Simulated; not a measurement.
# Ho2Sn5, a composed functional: a self-consistent calculation at fixed positions

Program: an electronic-structure code (development build), plane waves with its own PAW datasets. The cell is a crystal's, with a point defect. It was generated, and needn't be a real material.

## Input

Lengths are in Å, energies in eV and positions fractional. Keys for the starting density, mixing and convergence are left out.

```yaml
crystal:
  lattice:
    - [4.869696, -0.012459, -4.722525]
    - [-0.074671, 4.508085, -0.062212]
    - [4.839478, -0.136883, 4.692306]
  atoms:
    - { symbol: Ho, position: [0.010811, 0.013061, 0.979429] }
    - { symbol: Ho, position: [0.432714, 0.014118, 0.501651] }
    - { symbol: Sn, position: [0.236471, 0.469569, 0.717554] }
    - { symbol: Sn, position: [0.962814, 0.970642, 0.491279] }
    - { symbol: Sn, position: [0.524205, 0.98101, 0.031809] }
    - { symbol: Sn, position: [0.229773, 0.589102, 0.273682] }
    - { symbol: Sn, position: [0.717018, 0.596154, 0.780335] }
kpoints:
  mp_grid: { grid: [3, 4, 3], shift: [0.0, 0.5, 0.0] }
magnetization:
  spin_polarized: false
scf:
  occupations: { method: gaussian, width: 0.1144 }
  lower_state_search: "off"
hamiltonian:
  pseudopotentials: { kind: paw }
  xc: { exchange: { pbe: 0.82, slater: 0.18 }, correlation: lyp }
basis:
  ecutwfc: 420
```

## Result

- Free energy: -52430.2711 eV per cell, -7490.0387 eV per atom (its zero depends on the PAW datasets)
- Energy extrapolated to zero smearing: -52430.0471 eV per cell
- Valence electrons: 112
- k-points at the start of the run: 18
- Spin: not polarised

Electrons near each atom are the smooth valence density's integral over a sphere (radii in Å: Ho 1.40, Sn 1.40). The spheres may overlap, only waves up to 11 Å⁻¹ are summed, and the values aren't ionic charges.

| Atom | Electrons |
|---|---|
| Ho 1 | 18.95 |
| Ho 2 | 19.08 |
| Sn 3 | 12.34 |
| Sn 4 | 12.26 |
| Sn 5 | 12.28 |
| Sn 6 | 12.38 |
| Sn 7 | 12.32 |

Long-wave Fourier components of the smooth valence density, as its integral over the cell times exp(-iG·r), in electrons:

| h k l | d, Å | Re | Im |
|---|---|---|---|
| 1 0 0 | 6.780 | 1.48 | -16.8 |
| 0 0 1 | 6.733 | -2.38 | 11.5 |
| 1 0 1 | 4.853 | 0.55 | 11.9 |
| 1 0 -1 | 4.706 | 20.3 | 9.86 |
| 0 1 0 | 4.505 | 26.2 | 10.1 |
| 0 1 -1 | 3.819 | -0.62 | 9.47 |
| 1 -1 0 | 3.757 | 4.23 | 6.05 |
| 1 1 0 | 3.748 | -2.49 | 5.94 |
| 0 1 1 | 3.674 | 3.34 | -8.96 |
| 2 0 0 | 3.390 | 14.8 | 2.99 |
| 0 0 2 | 3.367 | 20.6 | 3.36 |
| 1 -1 1 | 3.356 | 16.4 | 21.1 |
| 1 1 -1 | 3.299 | 2.08 | 1.32 |
| 1 1 1 | 3.250 | 18.3 | -11.2 |

This state isn't known to be the ground state.
